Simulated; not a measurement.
# RuV, a composed functional: a self-consistent calculation at fixed positions

Program: an electronic-structure code (development build), plane waves with its own PAW datasets. The cell is a known structure type with other elements put in, at an estimated volume. It was generated, and needn't be a real material.

## Input

Lengths are in Å, energies in eV and positions fractional. Keys for the starting density, mixing and convergence are left out.

```yaml
crystal:
  lattice:
    - [2.936668, 0.0, 0.0]
    - [0.0, 2.936668, 0.0]
    - [0.0, 0.0, 3.27814]
  atoms:
    - { symbol: Ru, position: [0.5, 0.5, 0.5] }
    - { symbol: V, position: [0.0, 0.0, 0.0] }
kpoints:
  mp_grid: { grid: [6, 6, 6], shift: [0.0, 0.0, 0.5] }
magnetization:
  spin_polarized: false
scf:
  occupations: { method: fermi_dirac, width: 0.0396 }
  lower_state_search: "off"
hamiltonian:
  pseudopotentials: { kind: paw }
  xc: { exchange: r2scan, correlation: pbesol }
basis:
  ecutwfc: 500
```

## Result

- Free energy: -8819.3109 eV per cell, -4409.6554 eV per atom (its zero depends on the PAW datasets)
- Energy extrapolated to zero smearing: -8819.3028 eV per cell
- Valence electrons: 29
- k-points at the start of the run: 30
- Spin: not polarised

Electrons near each atom are the smooth valence density's integral over a sphere (radii in Å: Ru 1.40, V 1.40). The spheres may overlap, only waves up to 11 Å⁻¹ are summed, and the values aren't ionic charges.

| Atom | Electrons |
|---|---|
| Ru 1 | 15.31 |
| V 2 | 12.36 |

Long-wave Fourier components of the smooth valence density, as its integral over the cell times exp(-iG·r), in electrons:

| h k l | d, Å | Re | Im |
|---|---|---|---|
| 0 0 1 | 3.278 | -1.59 | 0.00 |
| 0 1 0 | 2.937 | -1.30 | 0.00 |
| 1 0 0 | 2.937 | -1.30 | 0.00 |
| 0 1 1 | 2.187 | 12.8 | 0.00 |
| 0 1 -1 | 2.187 | 12.8 | 0.00 |
| 1 0 1 | 2.187 | 12.8 | 0.00 |
| 1 0 -1 | 2.187 | 12.8 | 0.00 |
| 1 1 0 | 2.076 | 12.0 | 0.00 |
| 1 -1 0 | 2.076 | 12.0 | 0.00 |
| 1 1 1 | 1.754 | 0.29 | 0.00 |
| 1 1 -1 | 1.754 | 0.29 | 0.00 |
| 1 -1 1 | 1.754 | 0.29 | 0.00 |
| 1 -1 -1 | 1.754 | 0.29 | 0.00 |
| 0 0 2 | 1.639 | 8.11 | 0.00 |

This state isn't known to be the ground state.
